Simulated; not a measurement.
# Se2Rb2, PBE: a self-consistent calculation at fixed positions

Program: an electronic-structure code (development build), plane waves with its own PAW datasets. The cell is a known structure type with other elements put in, then strained and with its atoms displaced. It was generated, and needn't be a real material.

## Input

Lengths are in Å, energies in eV and positions fractional. Keys for the starting density, mixing and convergence are left out.

```yaml
crystal:
  lattice:
    - [4.485239, 0.056223, -0.048416]
    - [-2.193929, 3.94351, -0.020699]
    - [-0.118811, -2.740227, 8.030139]
  atoms:
    - { symbol: Se, position: [0.261109, 0.489772, 0.729444] }
    - { symbol: Se, position: [0.822098, 0.52729, 0.287123] }
    - { symbol: Rb, position: [0.561236, 0.072722, 0.51212] }
    - { symbol: Rb, position: [0.995199, 0.016287, 0.022382] }
kpoints:
  mp_grid: { grid: [5, 5, 3], shift: [0.0, 0.5, 0.0] }
magnetization:
  spin_polarized: false
scf:
  occupations: { method: fermi_dirac }
  lower_state_search: "off"
hamiltonian:
  pseudopotentials: { kind: paw }
  xc: pbe
basis:
  ecutwfc: 420
```

## Result

- Free energy: -17474.0554 eV per cell, -4368.5138 eV per atom (its zero depends on the PAW datasets)
- Energy extrapolated to zero smearing: -17473.9042 eV per cell
- Valence electrons: 50
- k-points at the start of the run: 38
- Spin: not polarised

Electrons near each atom are the smooth valence density's integral over a sphere (radii in Å: Se 1.40, Rb 1.40). The spheres may overlap, only waves up to 11 Å⁻¹ are summed, and the values aren't ionic charges.

| Atom | Electrons |
|---|---|
| Se 1 | 14.81 |
| Se 2 | 14.83 |
| Rb 3 | 7.54 |
| Rb 4 | 7.48 |

Long-wave Fourier components of the smooth valence density, as the integral over the cell of the density times exp(-iG·r), in electrons:

| h k l | d, Å | Re | Im |
|---|---|---|---|
| 0 0 1 | 7.997 | -5.55 | -0.22 |
| 0 0 2 | 3.999 | -12.8 | 0.09 |
| 0 1 -1 | 3.931 | 1.98 | 2.24 |
| 1 0 0 | 3.875 | 5.03 | 0.98 |
| 1 -1 0 | 3.819 | -1.85 | 0.70 |
| 1 0 -1 | 3.782 | -13.9 | 4.45 |
| 0 1 0 | 3.744 | -14.5 | -1.56 |
| 1 -1 1 | 3.670 | -12.5 | 6.02 |
| 0 1 -2 | 3.345 | 31.8 | 0.57 |
| 1 -1 -1 | 3.259 | 31.5 | -1.63 |
| 1 0 1 | 3.252 | 29.0 | -9.13 |
| 1 0 -2 | 3.093 | 3.61 | 1.72 |
| 0 1 1 | 3.026 | 6.84 | 0.47 |
| 1 -1 2 | 2.999 | 8.69 | -3.09 |

This state isn't known to be the ground state.
